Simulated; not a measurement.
# NiBr2O2H4, a composed functional: a self-consistent calculation at fixed positions

Program: an electronic-structure code (development build), plane waves with its own PAW datasets. The cell is a known structure type with other elements put in, at an estimated volume. It was generated, and needn't be a real material.

## Input

Lengths are in Å, energies in eV and positions fractional. Keys for the starting density, mixing and convergence are left out.

```yaml
crystal:
  lattice:
    - [3.717631, 4.291049, 0.0]
    - [3.717631, -4.291049, 0.0]
    - [0.54518, 0.0, -3.613368]
  atoms:
    - { symbol: Ni, position: [0.0, 0.0, 0.0] }
    - { symbol: Br, position: [0.23723, 0.23723, 0.4412] }
    - { symbol: Br, position: [0.76277, 0.76277, 0.5588] }
    - { symbol: O, position: [0.2342, 0.7658, 0.0] }
    - { symbol: O, position: [0.7658, 0.2342, 0.0] }
    - { symbol: H, position: [0.40955, 0.80195, 0.977] }
    - { symbol: H, position: [0.19805, 0.59045, 0.023] }
    - { symbol: H, position: [0.59045, 0.19805, 0.023] }
    - { symbol: H, position: [0.80195, 0.40955, 0.977] }
kpoints:
  mp_grid: { grid: [2, 2, 4], shift: [0, 0, 0] }
magnetization:
  spin_polarized: false
scf:
  occupations: { method: fermi_dirac }
hamiltonian:
  pseudopotentials: { kind: paw }
  xc: { exchange: pbe, correlation: pbe, exx: { coeff: 0.357 } }
basis:
  ecutwfc: 420
```

## Result

The hybrid ran on the mesh above. Its free energy and density were then corrected to a 3×3×5 mesh, by adding the change that a PBE run showed between the two meshes.

- Free energy: -12608.8508 eV per cell, -1400.9834 eV per atom (its zero depends on the PAW datasets)
- Valence electrons: 48
- k-points at the start of the run: 9
- Spin: not polarised

Electrons near each atom are the smooth valence density's integral over a sphere (radii in Å: Ni 1.38, Br 1.40, O 0.95, H 0.66). The spheres may overlap, only waves up to 11 Å⁻¹ are summed, and the values aren't ionic charges.

| Atom | Electrons |
|---|---|
| Ni 1 | 17.41 |
| Br 2 | 6.20 |
| Br 3 | 6.20 |
| O 4 | 6.02 |
| O 5 | 6.02 |
| H 6 | 1.00 |
| H 7 | 1.00 |
| H 8 | 1.00 |
| H 9 | 1.00 |

Long-wave Fourier components of the smooth valence density, as its integral over the cell times exp(-iG·r), in electrons:

| h k l | d, Å | Re | Im |
|---|---|---|---|
| 0 1 0 | 5.583 | 17.4 | 0.00 |
| 1 0 0 | 5.583 | 17.4 | 0.00 |
| 1 -1 0 | 4.291 | 12.1 | 0.00 |
| 1 1 0 | 3.676 | 17.5 | 0.00 |
| 0 0 1 | 3.613 | 19.1 | 0.00 |
| 0 1 1 | 3.204 | 11.3 | 0.00 |
| 1 0 1 | 3.204 | 11.3 | 0.00 |
| 0 1 -1 | 2.888 | 15.2 | 0.00 |
| 1 0 -1 | 2.888 | 15.2 | 0.00 |
| 1 1 1 | 2.794 | 26.5 | 0.00 |
| 0 2 0 | 2.792 | -0.83 | 0.00 |
| 2 0 0 | 2.792 | -0.83 | 0.00 |
| 1 -1 1 | 2.764 | -1.20 | 0.00 |
| 1 -1 -1 | 2.764 | -1.20 | 0.00 |

This state isn't known to be the ground state.
